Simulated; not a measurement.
# Sn3Hf, a composed functional: a self-consistent calculation at fixed positions

Program: an electronic-structure code (development build), plane waves with its own PAW datasets. The cell is a known structure type with other elements put in, at an estimated volume. It was generated, and needn't be a real material.

## Input

Lengths are in Å, energies in eV and positions fractional. Keys for the starting density, mixing and convergence are left out.

```yaml
crystal:
  lattice:
    - [4.609202, 0.0, 0.0]
    - [0.0, 4.609202, 0.0]
    - [0.0, 0.0, 4.609202]
  atoms:
    - { symbol: Sn, position: [0.0, 0.5, 0.5] }
    - { symbol: Sn, position: [0.5, 0.0, 0.5] }
    - { symbol: Sn, position: [0.5, 0.5, 0.0] }
    - { symbol: Hf, position: [0.0, 0.0, 0.0] }
kpoints:
  mp_grid: { grid: [4, 4, 4], shift: [0.5, 0.5, 0.5] }
magnetization:
  spin_polarized: false
scf:
  occupations: { method: fermi_dirac }
  lower_state_search: "off"
hamiltonian:
  pseudopotentials: { kind: paw }
  xc: { exchange: { rpw86: 0.24, pbe: 0.76 }, correlation: vwn5 }
basis:
  ecutwfc: 420
```

## Result

- Free energy: -34102.7094 eV per cell, -8525.6774 eV per atom (its zero depends on the PAW datasets)
- Energy extrapolated to zero smearing: -34102.6788 eV per cell
- Valence electrons: 68
- k-points at the start of the run: 4
- Spin: not polarised

Electrons near each atom are the smooth valence density's integral over a sphere (radii in Å: Sn 1.40, Hf 1.40). The spheres may overlap, only waves up to 11 Å⁻¹ are summed, and the values aren't ionic charges.

| Atom | Electrons |
|---|---|
| Sn 1 | 12.30 |
| Sn 2 | 12.30 |
| Sn 3 | 12.30 |
| Hf 4 | 23.81 |

Long-wave Fourier components of the smooth valence density, as its integral over the cell times exp(-iG·r), in electrons:

| h k l | d, Å | Re | Im |
|---|---|---|---|
| 0 0 1 | 4.609 | 10.6 | 0.00 |
| 0 1 0 | 4.609 | 10.6 | 0.00 |
| 1 0 0 | 4.609 | 10.6 | 0.00 |
| 0 1 1 | 3.259 | 9.43 | 0.00 |
| 0 1 -1 | 3.259 | 9.43 | 0.00 |
| 1 0 1 | 3.259 | 9.43 | 0.00 |
| 1 0 -1 | 3.259 | 9.43 | 0.00 |
| 1 1 0 | 3.259 | 9.43 | 0.00 |
| 1 -1 0 | 3.259 | 9.43 | 0.00 |
| 1 1 1 | 2.661 | 37.8 | 0.00 |
| 1 1 -1 | 2.661 | 37.8 | 0.00 |
| 1 -1 1 | 2.661 | 37.8 | 0.00 |
| 1 -1 -1 | 2.661 | 37.8 | 0.00 |
| 0 0 2 | 2.305 | 32.7 | 0.00 |

This state isn't known to be the ground state.
